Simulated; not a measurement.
# Mo4S8Ge, r2SCAN: a self-consistent calculation at fixed positions

Program: an electronic-structure code (development build), plane waves with its own PAW datasets. The cell is a known structure type with other elements put in, at an estimated volume. It was generated, and needn't be a real material.

## Input

Lengths are in Å, energies in eV and positions fractional. Keys for the starting density, mixing and convergence are left out.

```yaml
crystal:
  lattice:
    - [0.0, 4.832069, 4.832069]
    - [4.832069, 0.0, 4.832069]
    - [4.832069, 4.832069, 0.0]
  atoms:
    - { symbol: Mo, position: [0.3974, 0.3974, 0.3974] }
    - { symbol: Mo, position: [0.8078, 0.3974, 0.3974] }
    - { symbol: Mo, position: [0.3974, 0.3974, 0.8078] }
    - { symbol: Mo, position: [0.3974, 0.8078, 0.3974] }
    - { symbol: S, position: [0.6343, 0.6343, 0.6343] }
    - { symbol: S, position: [0.0971, 0.6343, 0.6343] }
    - { symbol: S, position: [0.6343, 0.6343, 0.0971] }
    - { symbol: S, position: [0.6343, 0.0971, 0.6343] }
    - { symbol: S, position: [0.135, 0.135, 0.135] }
    - { symbol: S, position: [0.595, 0.135, 0.135] }
    - { symbol: S, position: [0.135, 0.135, 0.595] }
    - { symbol: S, position: [0.135, 0.595, 0.135] }
    - { symbol: Ge, position: [0.0, 0.0, 0.0] }
kpoints:
  mp_grid: { grid: [3, 3, 3], shift: [0.0, 0.0, 0.0] }
magnetization:
  spin_polarized: false
scf:
  occupations: { method: fermi_dirac, width: 0.1225 }
  lower_state_search: "off"
hamiltonian:
  pseudopotentials: { kind: paw }
  xc: r2scan
basis:
  ecutwfc: 500
```

## Result

- Free energy: -31430.4580 eV per cell, -2417.7275 eV per atom (its zero depends on the PAW datasets)
- Energy extrapolated to zero smearing: -31430.4084 eV per cell
- Valence electrons: 118
- k-points at the start of the run: 4
- Spin: not polarised

Electrons near each atom are the smooth valence density's integral over a sphere (radii in Å: Mo 1.40, S 1.32, Ge 1.40). The spheres may overlap, only waves up to 11 Å⁻¹ are summed, and the values aren't ionic charges.

| Atom | Electrons |
|---|---|
| Mo 1 | 13.00 |
| Mo 2 | 13.00 |
| Mo 3 | 13.00 |
| Mo 4 | 13.00 |
| S 5 | 5.64 |
| S 6 | 5.64 |
| S 7 | 5.64 |
| S 8 | 5.64 |
| S 9 | 5.49 |
| S 10 | 5.49 |
| S 11 | 5.49 |
| S 12 | 5.49 |
| Ge 13 | 13.24 |

Long-wave Fourier components of the smooth valence density, as its integral over the cell times exp(-iG·r), in electrons:

| h k l | d, Å | Re | Im |
|---|---|---|---|
| 0 0 1 | 5.580 | -11.6 | -9.98 |
| 0 1 0 | 5.580 | -11.6 | -9.98 |
| 1 0 0 | 5.580 | -11.6 | -9.98 |
| 1 1 1 | 5.580 | -11.6 | 9.98 |
| 0 1 1 | 4.832 | 19.7 | 0.00 |
| 1 0 1 | 4.832 | 19.7 | 0.00 |
| 1 1 0 | 4.832 | 19.7 | 0.00 |
| 0 1 -1 | 3.417 | 13.3 | 0.00 |
| 1 0 -1 | 3.417 | 13.3 | 0.00 |
| 1 1 2 | 3.417 | 13.3 | 0.00 |
| 1 2 1 | 3.417 | 13.3 | 0.00 |
| 1 -1 0 | 3.417 | 13.3 | 0.00 |
| 2 1 1 | 3.417 | 13.3 | 0.00 |
| 0 1 2 | 2.914 | 16.1 | -10.1 |

This state isn't known to be the ground state.
